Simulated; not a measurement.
# O8Ta2Lu2, PBE with spin-orbit coupling: a self-consistent calculation at fixed positions

Program: an electronic-structure code (development build), plane waves with its own PAW datasets. The cell matches entry 1530904 of the Crystallography Open Database, at 0.981 times its volume per atom.

## Input

Lengths are in Å, energies in eV and positions fractional. Keys for the starting density, mixing and convergence are left out.

```yaml
crystal:
  lattice:
    - [5.206389, 0.0, 0.0]
    - [0.0, 5.389209, 0.0]
    - [-0.532711, 0.0, 5.001243]
  atoms:
    - { symbol: O, position: [0.0995, 0.0844, 0.2505] }
    - { symbol: O, position: [0.4005, 0.0844, 0.7495] }
    - { symbol: O, position: [0.9005, 0.9156, 0.7495] }
    - { symbol: O, position: [0.5995, 0.9156, 0.2505] }
    - { symbol: O, position: [0.5018, 0.433, 0.2704] }
    - { symbol: O, position: [0.9982, 0.433, 0.7296] }
    - { symbol: O, position: [0.4982, 0.567, 0.7296] }
    - { symbol: O, position: [0.0018, 0.567, 0.2704] }
    - { symbol: Ta, position: [0.25, 0.3038, 0.0] }
    - { symbol: Ta, position: [0.75, 0.6962, 0.0] }
    - { symbol: Lu, position: [0.25, 0.7681, 0.5] }
    - { symbol: Lu, position: [0.75, 0.2319, 0.5] }
kpoints:
  mp_grid: { grid: [4, 4, 4], shift: [0.5, 0.5, 0.0] }
magnetization:
  noncollinear: true
  spin_orbit: true
scf:
  occupations: { method: fermi_dirac, width: 0.0304 }
hamiltonian:
  pseudopotentials: { kind: paw_fr }
  xc: pbe
basis:
  ecutwfc: 420
```

## Result

- Free energy: -53962.9320 eV per cell, -4496.9110 eV per atom (its zero depends on the PAW datasets)
- Energy extrapolated to zero smearing: -53962.9320 eV per cell
- Valence electrons: 124
- k-points at the start of the run: 16
- Spin: spinor wavefunctions, with every site's spin moment under 0.01 μB

Electrons near each atom are the smooth valence density's integral over a sphere (radii in Å: O 0.95, Ta 1.40, Lu 1.40). The spheres may overlap, only waves up to 11 Å⁻¹ are summed, and the values aren't ionic charges.

| Atom | Electrons |
|---|---|
| O 1 | 5.74 |
| O 2 | 5.74 |
| O 3 | 5.74 |
| O 4 | 5.74 |
| O 5 | 5.87 |
| O 6 | 5.87 |
| O 7 | 5.87 |
| O 8 | 5.87 |
| Ta 9 | 11.79 |
| Ta 10 | 11.79 |
| Lu 11 | 23.44 |
| Lu 12 | 23.44 |

Long-wave Fourier components of the smooth valence density, as its integral over the cell times exp(-iG·r), in electrons:

| h k l | d, Å | Re | Im |
|---|---|---|---|
| 0 1 0 | 5.389 | -2.60 | 0.00 |
| 0 0 1 | 5.001 | -26.2 | 0.00 |
| 1 1 0 | 3.733 | 17.2 | 0.00 |
| 1 -1 0 | 3.733 | -17.2 | 0.00 |
| 0 1 1 | 3.666 | -7.13 | 0.00 |
| 0 1 -1 | 3.666 | -7.13 | 0.00 |
| 1 1 -1 | 3.108 | -47.4 | 0.00 |
| 1 -1 -1 | 3.108 | 47.4 | 0.00 |
| 1 1 1 | 2.888 | -45.1 | 0.00 |
| 1 -1 1 | 2.888 | 45.1 | 0.00 |
| 0 2 0 | 2.695 | -21.0 | 0.00 |
| 2 0 0 | 2.589 | -20.8 | 0.00 |
| 0 0 2 | 2.501 | 9.69 | 0.00 |
| 2 0 -1 | 2.405 | 33.1 | 0.00 |

This state isn't known to be the ground state.
